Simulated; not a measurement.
# Na2Al2H8, r2SCAN: a self-consistent calculation at fixed positions

Program: an electronic-structure code (development build), plane waves with its own PAW datasets. The cell is a known structure type with other elements put in, at an estimated volume, with no exact symmetry. It was generated, and needn't be a real material.

## Input

Lengths are in Å, energies in eV and positions fractional. Keys for the starting density, mixing and convergence are left out.

```yaml
crystal:
  lattice:
    - [-0.0012454, 4.85677188, 0.00124138]
    - [4.85075611, -0.0012454, -0.05102134]
    - [2.48052945, 2.42640667, -5.32734155]
  atoms:
    - { symbol: Na, position: [0.368322, 0.137591, 0.751953] }
    - { symbol: Na, position: [0.616026, 0.875227, 0.248677] }
    - { symbol: Al, position: [0.878914, 0.640175, 0.735294] }
    - { symbol: Al, position: [0.128667, 0.390545, 0.248652] }
    - { symbol: H, position: [0.631697, 0.302151, 0.922321] }
    - { symbol: H, position: [0.810512, 0.451734, 0.410918] }
    - { symbol: H, position: [0.941857, 0.79511, 0.922541] }
    - { symbol: H, position: [0.285884, 0.130655, 0.420407] }
    - { symbol: H, position: [0.368395, 0.697072, 0.082907] }
    - { symbol: H, position: [0.197037, 0.565217, 0.580524] }
    - { symbol: H, position: [0.053606, 0.222199, 0.083675] }
    - { symbol: H, position: [0.724806, 0.862376, 0.584485] }
kpoints:
  mp_grid: { grid: [4, 4, 4], shift: [0.0, 0.5, 0.0] }
magnetization:
  spin_polarized: false
scf:
  occupations: { method: fermi_dirac, width: 0.0898 }
  lower_state_search: "off"
hamiltonian:
  pseudopotentials: { kind: paw }
  xc: r2scan
basis:
  ecutwfc: 500
```

## Result

- Free energy: -4187.8097 eV per cell, -348.9841 eV per atom (its zero depends on the PAW datasets)
- Energy extrapolated to zero smearing: -4187.8097 eV per cell
- Valence electrons: 32
- k-points at the start of the run: 32
- Spin: not polarised

Electrons near each atom are the smooth valence density's integral over a sphere (radii in Å: Na 1.40, Al 1.40, H 0.66). The spheres may overlap, only waves up to 11 Å⁻¹ are summed, and the values aren't ionic charges.

| Atom | Electrons |
|---|---|
| Na 1 | 8.28 |
| Na 2 | 8.30 |
| Al 3 | 2.42 |
| Al 4 | 2.44 |
| H 5 | 0.70 |
| H 6 | 0.73 |
| H 7 | 0.69 |
| H 8 | 0.70 |
| H 9 | 0.73 |
| H 10 | 0.72 |
| H 11 | 0.70 |
| H 12 | 0.74 |

Long-wave Fourier components of the smooth valence density, as the integral over the cell of the density times exp(-iG·r), in electrons:

| h k l | d, Å | Re | Im |
|---|---|---|---|
| 0 0 1 | 5.302 | 0.09 | -0.09 |
| 0 1 1 | 4.446 | 8.61 | -0.41 |
| 1 0 0 | 4.416 | -8.08 | -0.54 |
| 1 0 1 | 4.415 | 7.72 | 0.50 |
| 0 1 0 | 4.376 | 7.71 | -0.16 |
| 1 -1 0 | 3.433 | 0.48 | 0.02 |
| 1 1 1 | 3.431 | -0.70 | 0.05 |
| 1 -1 -1 | 2.902 | -13.8 | -1.22 |
| 1 1 2 | 2.900 | 14.0 | 0.14 |
| 0 1 2 | 2.885 | -6.92 | 0.45 |
| 1 -1 1 | 2.862 | 13.9 | 1.43 |
| 1 1 0 | 2.861 | -13.8 | -0.01 |
| 1 0 -1 | 2.858 | -7.79 | -0.44 |
| 1 0 2 | 2.857 | 7.94 | 0.33 |

This state isn't known to be the ground state.
